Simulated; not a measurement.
# Ho2Ga4, PBE: a self-consistent calculation at fixed positions

Program: an electronic-structure code (development build), plane waves with its own PAW datasets. The cell is disordered. It was generated, and needn't be a real material.

## Input

Lengths are in Å, energies in eV and positions fractional. Keys for the starting density, mixing and convergence are left out.

```yaml
crystal:
  lattice:
    - [4.017516, 1.527928, -0.481385]
    - [-0.395576, 5.191589, -0.298935]
    - [0.11756, -0.525248, 5.765522]
  atoms:
    - { symbol: Ho, position: [0.783516, 0.958199, 0.513689] }
    - { symbol: Ho, position: [0.96204, 0.307387, 0.150507] }
    - { symbol: Ga, position: [0.197032, 0.283825, 0.704583] }
    - { symbol: Ga, position: [0.548562, 0.978841, 0.970343] }
    - { symbol: Ga, position: [0.591926, 0.538932, 0.75444] }
    - { symbol: Ga, position: [0.382157, 0.616531, 0.354848] }
kpoints:
  mp_grid: { grid: [4, 4, 3], shift: [0.0, 0.0, 0.5] }
magnetization:
  spin_polarized: false
scf:
  occupations: { method: fermi_dirac }
  lower_state_search: "off"
hamiltonian:
  pseudopotentials: { kind: paw }
  xc: pbe
basis:
  ecutwfc: 420
```

## Result

- Free energy: -37766.8342 eV per cell, -6294.4724 eV per atom (its zero depends on the PAW datasets)
- Energy extrapolated to zero smearing: -37766.1891 eV per cell
- Valence electrons: 94
- k-points at the start of the run: 26
- Spin: not polarised

Electrons near each atom are the smooth valence density's integral over a sphere (radii in Å: Ho 1.40, Ga 1.40). The spheres may overlap, only waves up to 11 Å⁻¹ are summed, and the values aren't ionic charges.

| Atom | Electrons |
|---|---|
| Ho 1 | 19.07 |
| Ho 2 | 19.08 |
| Ga 3 | 12.29 |
| Ga 4 | 12.16 |
| Ga 5 | 12.32 |
| Ga 6 | 12.14 |

Long-wave Fourier components of the smooth valence density, as its integral over the cell times exp(-iG·r), in electrons:

| h k l | d, Å | Re | Im |
|---|---|---|---|
| 0 0 1 | 5.705 | -6.11 | 2.46 |
| 0 1 0 | 4.959 | 0.25 | -11.0 |
| 1 0 0 | 4.127 | -4.08 | 11.5 |
| 0 1 -1 | 3.985 | -3.52 | -14.6 |
| 1 1 0 | 3.712 | -5.71 | -6.70 |
| 0 1 1 | 3.540 | -2.96 | -10.5 |
| 1 0 -1 | 3.489 | 0.18 | 9.88 |
| 1 1 -1 | 3.379 | -7.63 | -10.6 |
| 1 0 1 | 3.216 | -1.19 | -14.5 |
| 1 1 1 | 2.899 | -16.0 | -29.0 |
| 0 0 2 | 2.853 | -1.42 | -7.19 |
| 1 -1 0 | 2.815 | 7.26 | 36.3 |
| 0 1 -2 | 2.611 | 52.6 | 11.8 |
| 1 -1 1 | 2.534 | -7.51 | 10.8 |

This state isn't known to be the ground state.
